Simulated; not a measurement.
# Sr2F2Cl2, r2SCANh: a self-consistent calculation at fixed positions

Program: an electronic-structure code (development build), plane waves with its own PAW datasets. The cell matches entry 9013892 of the Crystallography Open Database, at 1.003 times its volume per atom.

## Input

Lengths are in Å, energies in eV and positions fractional. Keys for the starting density, mixing and convergence are left out.

```yaml
crystal:
  lattice:
    - [4.130103, 0.0, 0.0]
    - [0.0, 4.130103, 0.0]
    - [0.0, 0.0, 6.964987]
  atoms:
    - { symbol: Sr, position: [0.25, 0.25, 0.2015] }
    - { symbol: Sr, position: [0.75, 0.75, 0.7985] }
    - { symbol: F, position: [0.75, 0.25, 0.0] }
    - { symbol: F, position: [0.25, 0.75, 0.0] }
    - { symbol: Cl, position: [0.25, 0.25, 0.6429] }
    - { symbol: Cl, position: [0.75, 0.75, 0.3571] }
kpoints:
  mp_grid: { grid: [3, 3, 2], shift: [0, 0, 0] }
magnetization:
  spin_polarized: false
scf:
  occupations: { method: cold, width: 0.1207 }
hamiltonian:
  pseudopotentials: { kind: paw }
  xc: r2scanh
basis:
  ecutwfc: 500
```

## Result

The hybrid ran on the mesh above. Its free energy and density were then corrected to a 4×4×3 mesh, by adding the change that an r2SCAN run showed between the two meshes.

- Free energy: -10912.0053 eV per cell, -1818.6675 eV per atom (its zero depends on the PAW datasets)
- Valence electrons: 48
- k-points at the start of the run: 6
- Spin: not polarised

Electrons near each atom are the smooth valence density's integral over a sphere (radii in Å: Sr 1.40, F 0.96, Cl 1.28). The spheres may overlap, only waves up to 11 Å⁻¹ are summed, and the values aren't ionic charges.

| Atom | Electrons |
|---|---|
| Sr 1 | 7.99 |
| Sr 2 | 7.99 |
| F 3 | 6.77 |
| F 4 | 6.77 |
| Cl 5 | 6.28 |
| Cl 6 | 6.28 |

Long-wave Fourier components of the smooth valence density, as its integral over the cell times exp(-iG·r), in electrons:

| h k l | d, Å | Re | Im |
|---|---|---|---|
| 0 0 1 | 6.965 | 10.7 | 0.00 |
| 0 1 1 | 3.553 | -3.69 | 0.00 |
| 0 1 -1 | 3.553 | 3.69 | 0.00 |
| 1 0 1 | 3.553 | -3.69 | 0.00 |
| 1 0 -1 | 3.553 | 3.69 | 0.00 |
| 0 0 2 | 3.482 | 1.14 | 0.00 |
| 1 1 0 | 2.920 | -4.87 | 0.00 |
| 1 -1 0 | 2.920 | 4.87 | 0.00 |
| 1 1 1 | 2.693 | 11.8 | 0.00 |
| 1 1 -1 | 2.693 | 11.8 | 0.00 |
| 1 -1 1 | 2.693 | -11.8 | 0.00 |
| 1 -1 -1 | 2.693 | -11.8 | 0.00 |
| 0 1 2 | 2.662 | -10.3 | 0.00 |
| 0 1 -2 | 2.662 | 10.3 | 0.00 |

This state isn't known to be the ground state.
